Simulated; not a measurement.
# Mo2H10, PBE: a self-consistent calculation at fixed positions

Program: an electronic-structure code (development build), plane waves with its own PAW datasets. The cell is a known structure type with other elements put in, then strained and with its atoms displaced. It was generated, and needn't be a real material.

## Input

Lengths are in Å, energies in eV and positions fractional. Keys for the starting density, mixing and convergence are left out.

```yaml
crystal:
  lattice:
    - [2.624753, -0.578608, 3.513834]
    - [-2.052195, 5.670352, 0.058146]
    - [-2.006648, -0.550179, 3.555781]
  atoms:
    - { symbol: Mo, position: [0.728266, 0.714831, 0.893775] }
    - { symbol: Mo, position: [0.30367, 0.284939, 0.081198] }
    - { symbol: H, position: [0.305747, 0.54106, 0.267001] }
    - { symbol: H, position: [0.696794, 0.474364, 0.717249] }
    - { symbol: H, position: [0.839052, 0.62719, 0.129111] }
    - { symbol: H, position: [0.151432, 0.372017, 0.883071] }
    - { symbol: H, position: [0.49474, 0.752434, 0.690912] }
    - { symbol: H, position: [0.468933, 0.269642, 0.302401] }
    - { symbol: H, position: [0.077617, 0.830034, 0.578986] }
    - { symbol: H, position: [0.920589, 0.167299, 0.437127] }
    - { symbol: H, position: [0.679162, 0.925975, 0.078922] }
    - { symbol: H, position: [0.340394, 0.04323, 0.902931] }
kpoints:
  mp_grid: { grid: [5, 3, 5], shift: [0.0, 0.0, 0.0] }
magnetization:
  spin_polarized: false
scf:
  occupations: { method: fermi_dirac }
  lower_state_search: "off"
hamiltonian:
  pseudopotentials: { kind: paw }
  xc: pbe
basis:
  ecutwfc: 420
```

## Result

- Free energy: -10054.3727 eV per cell, -837.8644 eV per atom (its zero depends on the PAW datasets)
- Energy extrapolated to zero smearing: -10054.2936 eV per cell
- Valence electrons: 38
- k-points at the start of the run: 38
- Spin: not polarised

Electrons near each atom are the smooth valence density's integral over a sphere (radii in Å: Mo 1.40, H 0.66). The spheres may overlap, only waves up to 11 Å⁻¹ are summed, and the values aren't ionic charges.

| Atom | Electrons |
|---|---|
| Mo 1 | 13.69 |
| Mo 2 | 13.60 |
| H 3 | 0.71 |
| H 4 | 0.78 |
| H 5 | 0.85 |
| H 6 | 0.81 |
| H 7 | 0.64 |
| H 8 | 0.84 |
| H 9 | 0.83 |
| H 10 | 0.70 |
| H 11 | 0.74 |
| H 12 | 0.66 |

Long-wave Fourier components of the smooth valence density, as its integral over the cell times exp(-iG·r), in electrons:

| h k l | d, Å | Re | Im |
|---|---|---|---|
| 0 1 0 | 5.594 | -5.65 | 0.26 |
| 1 -1 0 | 3.835 | 19.4 | -1.80 |
| 1 0 0 | 3.740 | -4.98 | 0.35 |
| 0 0 1 | 3.668 | 15.4 | 1.20 |
| 1 0 1 | 3.541 | -13.5 | 0.32 |
| 0 1 1 | 3.410 | -13.1 | -0.56 |
| 1 -1 1 | 3.219 | 14.1 | -0.49 |
| 0 1 -1 | 2.811 | 5.57 | -0.53 |
| 1 1 1 | 2.808 | -7.72 | 0.22 |
| 0 2 0 | 2.797 | -12.6 | 0.30 |
| 1 -2 0 | 2.791 | -3.76 | 0.56 |
| 1 1 0 | 2.683 | -12.5 | 1.07 |
| 0 2 1 | 2.488 | -5.73 | -0.13 |
| 1 -2 1 | 2.375 | 4.87 | -0.49 |

This state isn't known to be the ground state.
